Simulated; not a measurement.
# La3Mg3Tl3, r2SCAN: a self-consistent calculation at fixed positions

Program: an electronic-structure code (development build), plane waves with its own PAW datasets. The cell is strained, with displaced atoms. It was generated, and needn't be a real material.

## Input

Lengths are in Å, energies in eV and positions fractional. Keys for the starting density, mixing and convergence are left out.

```yaml
crystal:
  lattice:
    - [7.786236, -0.047264, -0.081763]
    - [-3.93405, 6.781692, -0.023878]
    - [-0.050006, -0.045733, 4.808819]
  atoms:
    - { symbol: La, position: [0.405684, 0.983984, 0.950631] }
    - { symbol: La, position: [0.553952, 0.571276, 0.986704] }
    - { symbol: La, position: [0.007215, 0.448774, 0.972615] }
    - { symbol: Mg, position: [0.745971, 0.957813, 0.489005] }
    - { symbol: Mg, position: [0.2474, 0.228605, 0.531263] }
    - { symbol: Mg, position: [0.029324, 0.810037, 0.511198] }
    - { symbol: Tl, position: [0.003649, 0.987758, 0.001167] }
    - { symbol: Tl, position: [0.658177, 0.338478, 0.522594] }
    - { symbol: Tl, position: [0.307867, 0.66997, 0.4885] }
kpoints:
  mp_grid: { grid: [3, 3, 4], shift: [0.5, 0.0, 0.5] }
magnetization:
  spin_polarized: false
scf:
  occupations: { method: fermi_dirac }
  lower_state_search: "off"
hamiltonian:
  pseudopotentials: { kind: paw }
  xc: r2scan
basis:
  ecutwfc: 500
```

## Result

- Free energy: -58952.2743 eV per cell, -6550.2527 eV per atom (its zero depends on the PAW datasets)
- Energy extrapolated to zero smearing: -58952.2307 eV per cell
- Valence electrons: 102
- k-points at the start of the run: 18
- Spin: not polarised

Electrons near each atom are the smooth valence density's integral over a sphere (radii in Å: La 1.40, Mg 1.40, Tl 1.40). The spheres may overlap, only waves up to 11 Å⁻¹ are summed, and the values aren't ionic charges.

| Atom | Electrons |
|---|---|
| La 1 | 8.21 |
| La 2 | 8.16 |
| La 3 | 8.16 |
| Mg 4 | 8.84 |
| Mg 5 | 8.93 |
| Mg 6 | 9.00 |
| Tl 7 | 11.49 |
| Tl 8 | 11.46 |
| Tl 9 | 11.56 |

Long-wave Fourier components of the smooth valence density, as its integral over the cell times exp(-iG·r), in electrons:

| h k l | d, Å | Re | Im |
|---|---|---|---|
| 1 -1 0 | 6.782 | 4.88 | -4.02 |
| 0 1 0 | 6.757 | 5.75 | 4.90 |
| 1 0 0 | 6.709 | 3.19 | -5.40 |
| 0 0 1 | 4.807 | -14.4 | 6.30 |
| 1 0 -1 | 3.960 | 3.42 | 1.47 |
| 0 1 -1 | 3.953 | -1.56 | 0.08 |
| 1 -1 -1 | 3.938 | -0.56 | 2.09 |
| 1 -2 0 | 3.920 | 19.8 | 2.62 |
| 1 -1 1 | 3.906 | 6.06 | 0.73 |
| 2 -1 0 | 3.892 | 9.34 | -2.26 |
| 0 1 1 | 3.882 | 3.80 | -0.23 |
| 1 1 0 | 3.878 | 14.7 | 5.66 |
| 1 0 1 | 3.857 | 6.12 | -0.26 |
| 2 -2 0 | 3.391 | 5.88 | -2.65 |

This state isn't known to be the ground state.
